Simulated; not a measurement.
# Ba3Zn2Sb4, r2SCAN: a self-consistent calculation at fixed positions

Program: an electronic-structure code (development build), plane waves with its own PAW datasets. The cell is a known structure type with other elements put in, at an estimated volume, with no exact symmetry. It was generated, and needn't be a real material.

## Input

Lengths are in Å, energies in eV and positions fractional. Keys for the starting density, mixing and convergence are left out.

```yaml
crystal:
  lattice:
    - [-0.0038679, 4.63928469, 0.0080496]
    - [8.75584806, -2.32691637, -0.00867323]
    - [2.94317825, -0.01433456, -6.86252948]
  atoms:
    - { symbol: Ba, position: [0.107243, 0.270732, 0.427683] }
    - { symbol: Ba, position: [0.847559, 0.708521, 0.589927] }
    - { symbol: Ba, position: [0.008353, 0.011974, 0.997947] }
    - { symbol: Zn, position: [0.340865, 0.654674, 0.982629] }
    - { symbol: Zn, position: [0.667665, 0.342278, 0.014274] }
    - { symbol: Sb, position: [0.169577, 0.394994, 0.850639] }
    - { symbol: Sb, position: [0.773804, 0.577616, 0.153993] }
    - { symbol: Sb, position: [0.497957, 0.981959, 0.694091] }
    - { symbol: Sb, position: [0.530515, 0.026988, 0.308843] }
kpoints:
  mp_grid: { grid: [4, 3, 3], shift: [0.5, 0.0, 0.5] }
magnetization:
  spin_polarized: false
scf:
  occupations: { method: methfessel_paxton, width: 0.1098 }
  lower_state_search: "off"
hamiltonian:
  pseudopotentials: { kind: paw }
  xc: r2scan
basis:
  ecutwfc: 500
```

## Result

- Free energy: -50548.5916 eV per cell, -5616.5102 eV per atom (its zero depends on the PAW datasets)
- Energy extrapolated to zero smearing: -50548.5928 eV per cell
- Valence electrons: 114
- k-points at the start of the run: 18
- Spin: not polarised

Electrons near each atom are the smooth valence density's integral over a sphere (radii in Å: Ba 1.40, Zn 1.40, Sb 1.40). The spheres may overlap, only waves up to 11 Å⁻¹ are summed, and the values aren't ionic charges.

| Atom | Electrons |
|---|---|
| Ba 1 | 7.39 |
| Ba 2 | 7.35 |
| Ba 3 | 7.45 |
| Zn 4 | 11.27 |
| Zn 5 | 11.38 |
| Sb 6 | 13.35 |
| Sb 7 | 13.32 |
| Sb 8 | 13.28 |
| Sb 9 | 13.29 |

Long-wave Fourier components of the smooth valence density, as its integral over the cell times exp(-iG·r), in electrons:

| h k l | d, Å | Re | Im |
|---|---|---|---|
| 0 1 0 | 8.043 | -3.25 | -3.74 |
| 0 0 1 | 6.861 | 22.3 | 0.92 |
| 0 1 1 | 6.682 | -25.0 | -0.38 |
| 1 -1 0 | 4.458 | -13.3 | 2.94 |
| 1 0 0 | 4.457 | -12.1 | 4.47 |
| 0 1 -1 | 4.428 | -22.7 | -1.64 |
| 0 2 1 | 4.285 | -14.2 | -1.05 |
| 0 2 0 | 4.022 | 18.1 | -1.82 |
| 1 -1 -1 | 3.947 | 18.3 | 0.80 |
| 1 0 1 | 3.933 | 17.4 | 1.55 |
| 0 1 2 | 3.731 | 1.15 | 0.63 |
| 1 0 -1 | 3.569 | -15.2 | -3.08 |
| 1 -1 1 | 3.559 | -12.7 | -1.13 |
| 1 -2 -1 | 3.518 | 17.7 | -0.95 |

This state isn't known to be the ground state.
